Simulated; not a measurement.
# SNC2OH3, r2SCAN: a self-consistent calculation at fixed positions

Program: an electronic-structure code (development build), plane waves with its own PAW datasets. The system is an isolated atom, molecule or cluster in a periodic box.

## Input

Lengths are in Å, energies in eV and positions fractional. Keys for the starting density, mixing and convergence are left out.

```yaml
crystal:
  lattice:
    - [10.284308, 0.0, 0.0]
    - [0.0, 11.78675, 0.0]
    - [0.0, 0.0, 10.814997]
  atoms:
    - { symbol: S, position: [0.563043498, 0.660303703, 0.561929801] }
    - { symbol: "N", position: [0.610677236, 0.552422455, 0.481975469] }
    - { symbol: C, position: [0.504026307, 0.454063456, 0.450305375] }
    - { symbol: C, position: [0.500577864, 0.378452545, 0.553549757] }
    - { symbol: O, position: [0.389322764, 0.339696297, 0.59247295] }
    - { symbol: H, position: [0.427346042, 0.495821152, 0.419177071] }
    - { symbol: H, position: [0.551811594, 0.412780082, 0.370218804] }
    - { symbol: H, position: [0.582407776, 0.368358268, 0.629781196] }
kpoints:
  mp_grid: { grid: [1, 1, 1], shift: [0.0, 0.0, 0.0] }
magnetization:
  spin_polarized: false
scf:
  occupations: { method: methfessel_paxton, width: 0.0112 }
  lower_state_search: "off"
hamiltonian:
  pseudopotentials: { kind: paw }
  xc: r2scan
basis:
  ecutwfc: 500
```

## Result

- Free energy: -2405.4444 eV per cell, -300.6805 eV per atom (its zero depends on the PAW datasets)
- Energy extrapolated to zero smearing: -2405.4444 eV per cell
- Valence electrons: 28
- k-points at the start of the run: 1
- Spin: not polarised

Electrons near each atom are the smooth valence density's integral over a sphere (radii in Å: S 1.32, N 1.02, C 1.06, O 0.95, H 0.66). The spheres may overlap, only waves up to 11 Å⁻¹ are summed, and the values aren't ionic charges.

| Atom | Electrons |
|---|---|
| S 1 | 5.59 |
| N 2 | 4.89 |
| C 3 | 4.72 |
| C 4 | 4.75 |
| O 5 | 5.78 |
| H 6 | 1.01 |
| H 7 | 0.85 |
| H 8 | 0.77 |

Long-wave Fourier components of the smooth valence density, as its integral over the cell times exp(-iG·r), in electrons:

| h k l | d, Å | Re | Im |
|---|---|---|---|
| 0 1 0 | 11.787 | -19.6 | -3.63 |
| 0 0 1 | 10.815 | -24.3 | 4.54 |
| 1 0 0 | 10.284 | -23.3 | 1.81 |
| 0 1 1 | 7.969 | 19.1 | 1.09 |
| 0 1 -1 | 7.969 | 15.4 | 4.14 |
| 1 1 0 | 7.749 | 11.0 | 0.93 |
| 1 -1 0 | 7.749 | 22.0 | -5.30 |
| 1 0 1 | 7.453 | 21.7 | -5.48 |
| 1 0 -1 | 7.453 | 18.8 | 1.54 |
| 1 1 1 | 6.299 | -11.9 | -1.10 |
| 1 1 -1 | 6.299 | -7.52 | 0.88 |
| 1 -1 1 | 6.299 | -18.8 | 7.69 |
| 1 -1 -1 | 6.299 | -19.6 | 1.30 |
| 0 2 0 | 5.893 | 3.26 | 4.83 |

This state isn't known to be the ground state.
